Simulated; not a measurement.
# ScOs3, a composed functional: a self-consistent calculation at fixed positions

Program: an electronic-structure code (development build), plane waves with its own PAW datasets. The cell is a known structure type with other elements put in, then strained and with its atoms displaced. It was generated, and needn't be a real material.

## Input

Lengths are in Å, energies in eV and positions fractional. Keys for the starting density, mixing and convergence are left out.

```yaml
crystal:
  lattice:
    - [3.824861, -0.033079, 0.005215]
    - [-0.033079, 3.895665, 0.026128]
    - [0.005215, 0.026128, 3.850375]
  atoms:
    - { symbol: Sc, position: [0.007462, 0.021671, 0.970646] }
    - { symbol: Os, position: [0.031054, 0.511945, 0.482018] }
    - { symbol: Os, position: [0.518689, 0.996896, 0.490823] }
    - { symbol: Os, position: [0.504202, 0.535001, 0.996162] }
kpoints:
  mp_grid: { grid: [3, 3, 3], shift: [0, 0, 0] }
magnetization:
  spin_polarized: false
scf:
  occupations: { method: fermi_dirac, width: 0.0177 }
hamiltonian:
  pseudopotentials: { kind: paw }
  xc: { preset: r2scan0, exx: 0.257 }
basis:
  ecutwfc: 500
```

## Result

The hybrid ran on the mesh above. Its free energy and density were then corrected to a 5×5×5 mesh, by adding the change that an r2SCAN run showed between the two meshes.

- Free energy: -36319.2454 eV per cell, -9079.8113 eV per atom (its zero depends on the PAW datasets)
- Valence electrons: 59
- k-points at the start of the run: 14
- Spin: not polarised

Electrons near each atom are the smooth valence density's integral over a sphere (radii in Å: Sc 1.40, Os 1.40). The spheres may overlap, only waves up to 11 Å⁻¹ are summed, and the values aren't ionic charges.

| Atom | Electrons |
|---|---|
| Sc 1 | 10.26 |
| Os 2 | 15.18 |
| Os 3 | 15.19 |
| Os 4 | 15.19 |

Long-wave Fourier components of the smooth valence density, as its integral over the cell times exp(-iG·r), in electrons:

| h k l | d, Å | Re | Im |
|---|---|---|---|
| 0 1 0 | 3.895 | -3.29 | 2.49 |
| 0 0 1 | 3.850 | -3.56 | -0.22 |
| 1 0 0 | 3.824 | -3.63 | -0.92 |
| 0 1 1 | 2.757 | -2.27 | 1.58 |
| 1 -1 0 | 2.753 | -2.46 | 4.31 |
| 0 1 -1 | 2.720 | -2.58 | -1.11 |
| 1 0 1 | 2.717 | -2.43 | 1.03 |
| 1 0 -1 | 2.709 | -2.25 | 0.14 |
| 1 1 0 | 2.706 | -2.36 | -0.08 |
| 1 -1 -1 | 2.247 | 22.9 | -2.03 |
| 1 -1 1 | 2.231 | 22.7 | 2.05 |
| 1 1 1 | 2.226 | 22.7 | -2.54 |
| 1 1 -1 | 2.202 | 21.5 | -6.41 |
| 0 2 0 | 1.948 | 17.6 | -3.56 |

This state isn't known to be the ground state.
